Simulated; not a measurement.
# B2I, r2SCAN: a self-consistent calculation at fixed positions

Program: an electronic-structure code (development build), plane waves with its own PAW datasets. The cell is a known structure type with other elements put in, at an estimated volume. It was generated, and needn't be a real material.

## Input

Lengths are in Å, energies in eV and positions fractional. Keys for the starting density, mixing and convergence are left out.

```yaml
crystal:
  lattice:
    - [1.847776, 3.200441, 0.0]
    - [-1.847776, 3.200441, 0.0]
    - [0.0, 0.0, 4.641332]
  atoms:
    - { symbol: B, position: [0.3333, 0.3334, 0.5] }
    - { symbol: B, position: [0.6666, 0.6667, 0.5] }
    - { symbol: I, position: [0.0, 0.0, 0.0] }
kpoints:
  mp_grid: { grid: [6, 6, 4], shift: [0.0, 0.0, 0.5] }
magnetization:
  spin_polarized: false
scf:
  occupations: { method: fermi_dirac }
  lower_state_search: "off"
hamiltonian:
  pseudopotentials: { kind: paw }
  xc: r2scan
basis:
  ecutwfc: 500
```

## Result

- Free energy: -7836.1746 eV per cell, -2612.0582 eV per atom (its zero depends on the PAW datasets)
- Energy extrapolated to zero smearing: -7836.1554 eV per cell
- Valence electrons: 23
- k-points at the start of the run: 26
- Spin: not polarised

Electrons near each atom are the smooth valence density's integral over a sphere (radii in Å: B 1.15, I 1.40). The spheres may overlap, only waves up to 11 Å⁻¹ are summed, and the values aren't ionic charges.

| Atom | Electrons |
|---|---|
| B 1 | 2.23 |
| B 2 | 2.23 |
| I 3 | 14.99 |

Long-wave Fourier components of the smooth valence density, as its integral over the cell times exp(-iG·r), in electrons:

| h k l | d, Å | Re | Im |
|---|---|---|---|
| 0 0 1 | 4.641 | 9.17 | 0.00 |
| 0 1 0 | 3.200 | 9.30 | 0.00 |
| 1 0 0 | 3.200 | 9.30 | 0.00 |
| 1 1 0 | 3.200 | 9.30 | 0.00 |
| 0 1 1 | 2.635 | 9.86 | 0.00 |
| 0 1 -1 | 2.635 | 9.86 | 0.00 |
| 1 0 1 | 2.635 | 9.86 | 0.00 |
| 1 0 -1 | 2.635 | 9.86 | 0.00 |
| 1 1 1 | 2.635 | 9.86 | 0.00 |
| 1 1 -1 | 2.635 | 9.86 | 0.00 |
| 0 0 2 | 2.321 | 9.50 | 0.00 |
| 0 1 2 | 1.879 | 5.58 | 0.00 |
| 0 1 -2 | 1.879 | 5.58 | 0.00 |
| 1 0 2 | 1.879 | 5.58 | 0.00 |

This state isn't known to be the ground state.
